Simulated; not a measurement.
# HfGe6Fe6, a composed functional: a self-consistent calculation at fixed positions

Program: an electronic-structure code (development build), plane waves with its own PAW datasets. The cell is strained, with displaced atoms. It was generated, and needn't be a real material.

## Input

Lengths are in Å, energies in eV and positions fractional. Keys for the starting density, mixing and convergence are left out.

```yaml
crystal:
  lattice:
    - [2.663787, 4.373578, 0.036989]
    - [-2.535333, 4.299415, 0.086706]
    - [-0.07967, 0.114441, 8.219775]
  atoms:
    - { symbol: Hf, position: [0.991941, 0.999908, 0.98958] }
    - { symbol: Ge, position: [0.344516, 0.318118, 0.517354] }
    - { symbol: Ge, position: [0.673051, 0.670478, 0.507306] }
    - { symbol: Ge, position: [0.305542, 0.330346, 0.02041] }
    - { symbol: Ge, position: [0.690022, 0.65866, 0.98468] }
    - { symbol: Ge, position: [0.99049, 0.965961, 0.352101] }
    - { symbol: Ge, position: [0.997589, 0.020997, 0.65355] }
    - { symbol: Fe, position: [0.508392, 0.518827, 0.253777] }
    - { symbol: Fe, position: [0.503518, 0.981969, 0.264033] }
    - { symbol: Fe, position: [0.973963, 0.511986, 0.249447] }
    - { symbol: Fe, position: [0.038145, 0.45717, 0.748702] }
    - { symbol: Fe, position: [0.480246, 0.017276, 0.749902] }
    - { symbol: Fe, position: [0.514582, 0.517865, 0.745716] }
kpoints:
  mp_grid: { grid: [4, 4, 3], shift: [0.5, 0.5, 0.5] }
magnetization:
  spin_polarized: false
scf:
  occupations: { method: fermi_dirac }
  lower_state_search: "off"
hamiltonian:
  pseudopotentials: { kind: paw }
  xc:
    exchange: { pbe: { weight: 1.0, kappa: 1.057, mu: 0.1223 } }
    correlation: lyp
basis:
  ecutwfc: 420
```

## Result

- Free energy: -67729.4729 eV per cell, -5209.9595 eV per atom (its zero depends on the PAW datasets)
- Energy extrapolated to zero smearing: -67729.1383 eV per cell
- Valence electrons: 206
- k-points at the start of the run: 24
- Spin: not polarised

Electrons near each atom are the smooth valence density's integral over a sphere (radii in Å: Hf 1.40, Ge 1.40, Fe 1.40). The spheres may overlap, only waves up to 11 Å⁻¹ are summed, and the values aren't ionic charges.

| Atom | Electrons |
|---|---|
| Hf 1 | 23.88 |
| Ge 2 | 13.21 |
| Ge 3 | 13.22 |
| Ge 4 | 13.22 |
| Ge 5 | 13.29 |
| Ge 6 | 13.04 |
| Ge 7 | 13.16 |
| Fe 8 | 15.95 |
| Fe 9 | 16.00 |
| Fe 10 | 15.99 |
| Fe 11 | 16.15 |
| Fe 12 | 16.16 |
| Fe 13 | 16.03 |

Long-wave Fourier components of the smooth valence density, as its integral over the cell times exp(-iG·r), in electrons:

| h k l | d, Å | Re | Im |
|---|---|---|---|
| 0 0 1 | 8.216 | 6.66 | 3.55 |
| 1 0 0 | 4.516 | -3.40 | 2.05 |
| 0 1 0 | 4.400 | -4.97 | 0.76 |
| 1 1 0 | 4.334 | -10.5 | -5.70 |
| 0 0 2 | 4.108 | -22.1 | 0.69 |
| 1 0 -1 | 3.962 | 7.26 | -0.86 |
| 1 0 1 | 3.954 | 17.7 | 0.38 |
| 0 1 1 | 3.930 | 14.6 | 0.72 |
| 1 1 1 | 3.879 | 9.57 | 0.34 |
| 0 1 -1 | 3.829 | -3.53 | -2.27 |
| 1 1 -1 | 3.789 | 2.77 | -1.64 |
| 0 1 2 | 3.051 | 7.42 | 5.29 |
| 1 0 -2 | 3.042 | 23.5 | -0.27 |
| 1 0 2 | 3.035 | 12.2 | 3.81 |

This state isn't known to be the ground state.
